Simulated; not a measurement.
# SnLuPd2, RPBE: a self-consistent calculation at fixed positions

Program: an electronic-structure code (development build), plane waves with its own PAW datasets. The cell is strained, with displaced atoms. It was generated, and needn't be a real material.

## Input

Lengths are in Å, energies in eV and positions fractional. Keys for the starting density, mixing and convergence are left out.

```yaml
crystal:
  lattice:
    - [-0.000644, 3.392193, 3.393328]
    - [3.397402, -0.002525, 3.395209]
    - [3.397026, 3.393699, -0.002149]
  atoms:
    - { symbol: Sn, position: [0.580299, 0.465894, 0.578509] }
    - { symbol: Lu, position: [0.00275, 0.041525, 0.013848] }
    - { symbol: Pd, position: [0.276334, 0.281722, 0.254846], spin: 1, spin_axis: [-0.34778, 0.30988, 0.88489] }
    - { symbol: Pd, position: [0.740505, 0.81621, 0.746603], spin: 1, spin_axis: [0.81692, 0.57237, -0.07097] }
kpoints:
  mp_grid: { grid: [5, 5, 5], shift: [0.0, 0.5, 0.5] }
magnetization:
  noncollinear: true
  spin_orbit: false
scf:
  occupations: { method: gaussian, width: 0.0169 }
hamiltonian:
  pseudopotentials: { kind: paw }
  xc: rpbe
basis:
  ecutwfc: 420
```

## Result

- Free energy: -34741.2993 eV per cell, -8685.3248 eV per atom (its zero depends on the PAW datasets)
- Energy extrapolated to zero smearing: -34741.2992 eV per cell
- Valence electrons: 75
- k-points at the start of the run: 63
- Spin: spinor wavefunctions, with every site's spin moment under 0.01 μB

Electrons near each atom are the smooth valence density's integral over a sphere (radii in Å: Sn 1.40, Lu 1.40, Pd 1.40). The spheres may overlap, only waves up to 11 Å⁻¹ are summed, and the values aren't ionic charges.

| Atom | Electrons |
|---|---|
| Sn 1 | 12.37 |
| Lu 2 | 22.93 |
| Pd 3 | 17.32 |
| Pd 4 | 17.36 |

Long-wave Fourier components of the smooth valence density, as its integral over the cell times exp(-iG·r), in electrons:

| h k l | d, Å | Re | Im |
|---|---|---|---|
| 0 1 0 | 3.923 | 12.1 | -8.07 |
| 0 0 1 | 3.922 | 10.1 | 2.99 |
| 1 0 0 | 3.920 | 7.78 | 4.62 |
| 1 1 1 | 3.919 | 12.0 | -0.29 |
| 0 1 1 | 3.397 | 1.68 | -0.92 |
| 1 1 0 | 3.395 | 2.37 | 1.41 |
| 1 0 1 | 3.394 | -2.16 | -8.05 |
| 0 1 -1 | 2.402 | 37.2 | -3.94 |
| 1 0 -1 | 2.402 | 39.9 | 0.04 |
| 1 -1 0 | 2.402 | 37.0 | 3.94 |
| 1 2 1 | 2.401 | 32.1 | -23.9 |
| 1 1 2 | 2.401 | 32.7 | -19.4 |
| 2 1 1 | 2.399 | 32.5 | -19.3 |
| 0 2 1 | 2.049 | 2.83 | -5.34 |

This state isn't known to be the ground state.
